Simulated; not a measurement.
# F8Bi2Na6, r2SCAN: a self-consistent calculation at fixed positions

Program: an electronic-structure code (development build), plane waves with its own PAW datasets. The cell is a known structure type with other elements put in, at an estimated volume. It was generated, and needn't be a real material.

## Input

Lengths are in Å, energies in eV and positions fractional. Keys for the starting density, mixing and convergence are left out.

```yaml
crystal:
  lattice:
    - [6.001032, 0.0, 0.0]
    - [0.0, 6.844304, 0.0]
    - [-1.959376, 0.0, 5.442366]
  atoms:
    - { symbol: F, position: [0.203, 0.103, 0.0] }
    - { symbol: F, position: [0.797, 0.103, 0.5] }
    - { symbol: F, position: [0.797, 0.897, 0.0] }
    - { symbol: F, position: [0.203, 0.897, 0.5] }
    - { symbol: Bi, position: [0.0, 0.136, 0.25] }
    - { symbol: Bi, position: [0.0, 0.864, 0.75] }
    - { symbol: F, position: [0.232, 0.342, 0.471] }
    - { symbol: F, position: [0.768, 0.342, 0.029] }
    - { symbol: F, position: [0.768, 0.658, 0.529] }
    - { symbol: F, position: [0.232, 0.658, 0.971] }
    - { symbol: Na, position: [0.0, 0.619, 0.25] }
    - { symbol: Na, position: [0.0, 0.381, 0.75] }
    - { symbol: Na, position: [0.5, 0.874, 0.25] }
    - { symbol: Na, position: [0.5, 0.126, 0.75] }
    - { symbol: Na, position: [0.5, 0.394, 0.25] }
    - { symbol: Na, position: [0.5, 0.606, 0.75] }
kpoints:
  mp_grid: { grid: [3, 3, 4], shift: [0.0, 0.5, 0.5] }
magnetization:
  spin_polarized: false
scf:
  occupations: { method: fermi_dirac }
  lower_state_search: "off"
hamiltonian:
  pseudopotentials: { kind: paw }
  xc: r2scan
basis:
  ecutwfc: 500
```

## Result

- Free energy: -40234.8207 eV per cell, -2514.6763 eV per atom (its zero depends on the PAW datasets)
- Energy extrapolated to zero smearing: -40234.7611 eV per cell
- Valence electrons: 140
- k-points at the start of the run: 12
- Spin: not polarised

Electrons near each atom are the smooth valence density's integral over a sphere (radii in Å: F 0.96, Bi 1.40, Na 1.40). The spheres may overlap, only waves up to 11 Å⁻¹ are summed, and the values aren't ionic charges.

| Atom | Electrons |
|---|---|
| F 1 | 6.79 |
| F 2 | 6.79 |
| F 3 | 6.79 |
| F 4 | 6.79 |
| Bi 5 | 13.10 |
| Bi 6 | 13.10 |
| F 7 | 6.78 |
| F 8 | 6.78 |
| F 9 | 6.78 |
| F 10 | 6.78 |
| Na 11 | 8.36 |
| Na 12 | 8.36 |
| Na 13 | 8.35 |
| Na 14 | 8.35 |
| Na 15 | 8.33 |
| Na 16 | 8.33 |

Long-wave Fourier components of the smooth valence density, as its integral over the cell times exp(-iG·r), in electrons:

| h k l | d, Å | Re | Im |
|---|---|---|---|
| 0 1 0 | 6.844 | 10.1 | 0.00 |
| 1 0 0 | 5.646 | 18.7 | 0.00 |
| 1 1 0 | 4.356 | 8.43 | 0.00 |
| 1 -1 0 | 4.356 | 8.43 | 0.00 |
| 0 1 1 | 4.260 | -8.05 | 0.00 |
| 0 1 -1 | 4.260 | 8.05 | 0.00 |
| 1 1 -1 | 3.940 | 12.7 | 0.00 |
| 1 -1 -1 | 3.940 | -12.7 | 0.00 |
| 0 2 0 | 3.422 | -1.26 | 0.00 |
| 1 1 1 | 3.036 | 0.76 | 0.00 |
| 1 -1 1 | 3.036 | -0.76 | 0.00 |
| 1 2 0 | 2.927 | -3.29 | 0.00 |
| 1 -2 0 | 2.927 | -3.29 | 0.00 |
| 0 2 1 | 2.897 | 1.24 | 0.00 |

This state isn't known to be the ground state.
